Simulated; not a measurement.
# Cd2Si2Te2, a composed functional: a self-consistent calculation at fixed positions

Program: an electronic-structure code (development build), plane waves with its own PAW datasets. The cell is a known structure type with other elements put in, then strained and with its atoms displaced. It was generated, and needn't be a real material.

## Input

Lengths are in Å, energies in eV and positions fractional. Keys for the starting density, mixing and convergence are left out.

```yaml
crystal:
  lattice:
    - [4.024572, 0.015601, 0.011909]
    - [0.015601, 3.955072, -0.032755]
    - [0.026192, -0.07204, 8.827191]
  atoms:
    - { symbol: Cd, position: [0.98966, 0.004177, 0.001686] }
    - { symbol: Cd, position: [0.510634, 0.491539, 0.99497] }
    - { symbol: Si, position: [0.999237, 0.500963, 0.633379] }
    - { symbol: Si, position: [0.509197, 0.003262, 0.366898] }
    - { symbol: Te, position: [0.012112, 0.494885, 0.288099] }
    - { symbol: Te, position: [0.50767, 0.996156, 0.715172] }
kpoints:
  mp_grid: { grid: [5, 5, 2], shift: [0.0, 0.5, 0.0] }
magnetization:
  spin_polarized: false
scf:
  occupations: { method: fermi_dirac, width: 0.1152 }
  lower_state_search: "off"
hamiltonian:
  pseudopotentials: { kind: paw }
  xc: { exchange: r2scan, correlation: pbe }
basis:
  ecutwfc: 500
```

## Result

- Free energy: -31799.2951 eV per cell, -5299.8825 eV per atom (its zero depends on the PAW datasets)
- Energy extrapolated to zero smearing: -31799.2369 eV per cell
- Valence electrons: 80
- k-points at the start of the run: 26
- Spin: not polarised

Electrons near each atom are the smooth valence density's integral over a sphere (radii in Å: Cd 1.40, Si 1.40, Te 1.40). The spheres may overlap, only waves up to 11 Å⁻¹ are summed, and the values aren't ionic charges.

| Atom | Electrons |
|---|---|
| Cd 1 | 18.79 |
| Cd 2 | 18.79 |
| Si 3 | 2.88 |
| Si 4 | 2.88 |
| Te 5 | 14.07 |
| Te 6 | 14.08 |

Long-wave Fourier components of the smooth valence density, as its integral over the cell times exp(-iG·r), in electrons:

| h k l | d, Å | Re | Im |
|---|---|---|---|
| 0 0 1 | 8.826 | 26.5 | 0.47 |
| 0 0 2 | 4.413 | 10.4 | 1.13 |
| 1 0 0 | 4.024 | -0.01 | 1.88 |
| 0 1 0 | 3.955 | 0.02 | -1.36 |
| 1 0 1 | 3.670 | -1.47 | -17.4 |
| 1 0 -1 | 3.653 | 1.07 | 21.4 |
| 0 1 -1 | 3.631 | 0.84 | -19.3 |
| 0 1 1 | 3.587 | -0.36 | 16.8 |
| 1 0 2 | 2.983 | 0.63 | 7.18 |
| 0 1 -2 | 2.970 | -0.42 | 6.44 |
| 1 0 -2 | 2.965 | -0.22 | -3.21 |
| 0 0 3 | 2.942 | 39.8 | 0.47 |
| 0 1 2 | 2.921 | 0.16 | -8.40 |
| 1 1 0 | 2.832 | 6.41 | 0.99 |

This state isn't known to be the ground state.
